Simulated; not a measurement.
# Pt2CaC2O8, PBE: a self-consistent calculation at fixed positions

Program: an electronic-structure code (development build), plane waves with its own PAW datasets. The cell is a known structure type with other elements put in, then strained and with its atoms displaced. It was generated, and needn't be a real material.

## Input

Lengths are in Å, energies in eV and positions fractional. Keys for the starting density, mixing and convergence are left out.

```yaml
crystal:
  lattice:
    - [-0.009514, 3.60722, 0.032507]
    - [3.603273, -0.009511, 0.076638]
    - [1.576223, 1.705292, -10.254872]
  atoms:
    - { symbol: Pt, position: [0.707249, 0.689397, 0.603647] }
    - { symbol: Pt, position: [0.312649, 0.300642, 0.382585] }
    - { symbol: Ca, position: [0.466131, 0.503309, 0.001341] }
    - { symbol: C, position: [0.90941, 0.911308, 0.188532] }
    - { symbol: C, position: [0.100064, 0.12391, 0.812769] }
    - { symbol: O, position: [0.238591, 0.75846, 0.47542] }
    - { symbol: O, position: [0.715461, 0.24708, 0.503894] }
    - { symbol: O, position: [0.627, 0.936253, 0.127776] }
    - { symbol: O, position: [0.201178, 0.91564, 0.129554] }
    - { symbol: O, position: [0.339726, 0.065162, 0.882777] }
    - { symbol: O, position: [0.801242, 0.085337, 0.875351] }
    - { symbol: O, position: [0.885803, 0.81417, 0.297842] }
    - { symbol: O, position: [0.143928, 0.154128, 0.693177] }
kpoints:
  mp_grid: { grid: [5, 5, 2], shift: [0.0, 0.0, 0.0] }
magnetization:
  spin_polarized: false
scf:
  occupations: { method: fermi_dirac, width: 0.0247 }
  lower_state_search: "off"
hamiltonian:
  pseudopotentials: { kind: paw }
  xc: pbe
total_charge: 1
basis:
  ecutwfc: 420
```

## Result

- Free energy: -31894.4625 eV per cell, -2453.4202 eV per atom (its zero depends on the PAW datasets)
- Energy extrapolated to zero smearing: -31894.4505 eV per cell
- Valence electrons: 101
- k-points at the start of the run: 26
- Spin: not polarised

Electrons near each atom are the smooth valence density's integral over a sphere (radii in Å: Pt 1.40, Ca 1.40, C 1.06, O 0.95). The spheres may overlap, only waves up to 11 Å⁻¹ are summed, and the values aren't ionic charges.

| Atom | Electrons |
|---|---|
| Pt 1 | 16.69 |
| Pt 2 | 16.81 |
| Ca 3 | 8.65 |
| C 4 | 7.37 |
| C 5 | 7.00 |
| O 6 | 5.56 |
| O 7 | 5.55 |
| O 8 | 6.07 |
| O 9 | 6.34 |
| O 10 | 6.13 |
| O 11 | 6.20 |
| O 12 | 6.16 |
| O 13 | 5.96 |

Long-wave Fourier components of the smooth valence density, as its integral over the cell times exp(-iG·r), in electrons:

| h k l | d, Å | Re | Im |
|---|---|---|---|
| 0 0 1 | 10.301 | -13.0 | -2.48 |
| 0 0 2 | 5.151 | 10.8 | 1.27 |
| 0 1 0 | 3.573 | 11.4 | -0.15 |
| 1 0 0 | 3.564 | -7.29 | -2.28 |
| 1 0 1 | 3.542 | -10.1 | -1.40 |
| 0 1 1 | 3.522 | 15.1 | -0.57 |
| 0 0 3 | 3.434 | -0.43 | 1.33 |
| 0 1 -1 | 3.247 | 8.28 | -0.52 |
| 1 0 -1 | 3.217 | 4.87 | -3.40 |
| 1 0 2 | 3.169 | 3.00 | 0.45 |
| 0 1 2 | 3.134 | 11.7 | 0.71 |
| 0 1 -2 | 2.771 | -32.9 | 0.89 |
| 1 0 -2 | 2.739 | -29.6 | 0.86 |
| 1 0 3 | 2.690 | -26.6 | -2.24 |

This state isn't known to be the ground state.
